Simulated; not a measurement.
# Pb2Yb2, PBEsol: a self-consistent calculation at fixed positions

Program: an electronic-structure code (development build), plane waves with its own PAW datasets. The cell is a known structure type with other elements put in, at an estimated volume. It was generated, and needn't be a real material.

## Input

Lengths are in Å, energies in eV and positions fractional. Keys for the starting density, mixing and convergence are left out.

```yaml
crystal:
  lattice:
    - [0.0, 4.5170282, 0.0]
    - [4.5170282, 0.0, 0.0]
    - [2.2585141, 2.2585141, -5.18782487]
  atoms:
    - { symbol: Pb, position: [0.5, 0.5, 0.0] }
    - { symbol: Pb, position: [0.25, 0.75, 0.5] }
    - { symbol: Yb, position: [0.0, 0.0, 0.0] }
    - { symbol: Yb, position: [0.75, 0.25, 0.5] }
kpoints:
  mp_grid: { grid: [4, 4, 4], shift: [0.0, 0.0, 0.0] }
magnetization:
  spin_polarized: false
scf:
  occupations: { method: fermi_dirac }
  lower_state_search: "off"
hamiltonian:
  pseudopotentials: { kind: paw }
  xc: pbesol
basis:
  ecutwfc: 420
```

## Result

- Free energy: -50864.7072 eV per cell, -12716.1768 eV per atom (its zero depends on the PAW datasets)
- Energy extrapolated to zero smearing: -50864.5710 eV per cell
- Valence electrons: 76
- k-points at the start of the run: 13
- Spin: not polarised

Electrons near each atom are the smooth valence density's integral over a sphere (radii in Å: Pb 1.40, Yb 1.40). The spheres may overlap, only waves up to 11 Å⁻¹ are summed, and the values aren't ionic charges.

| Atom | Electrons |
|---|---|
| Pb 1 | 12.15 |
| Pb 2 | 12.15 |
| Yb 3 | 22.07 |
| Yb 4 | 22.07 |

Long-wave Fourier components of the smooth valence density, as its integral over the cell times exp(-iG·r), in electrons:

| h k l | d, Å | Re | Im |
|---|---|---|---|
| 0 1 0 | 4.142 | 9.34 | -9.34 |
| 0 1 1 | 4.142 | 9.34 | 9.34 |
| 1 0 0 | 4.142 | 9.34 | 9.34 |
| 1 0 1 | 4.142 | 9.34 | -9.34 |
| 0 1 2 | 2.746 | 8.72 | -8.72 |
| 0 1 -1 | 2.746 | 8.72 | 8.72 |
| 1 0 2 | 2.746 | 8.72 | 8.72 |
| 1 0 -1 | 2.746 | 8.72 | -8.72 |
| 1 1 0 | 2.720 | 44.2 | 0.00 |
| 1 1 2 | 2.720 | 44.2 | 0.00 |
| 1 -1 1 | 2.720 | 44.2 | 0.00 |
| 1 -1 -1 | 2.720 | 44.2 | 0.00 |
| 0 0 2 | 2.594 | 42.6 | 0.00 |
| 0 2 1 | 2.259 | 37.1 | 0.00 |

This state isn't known to be the ground state.
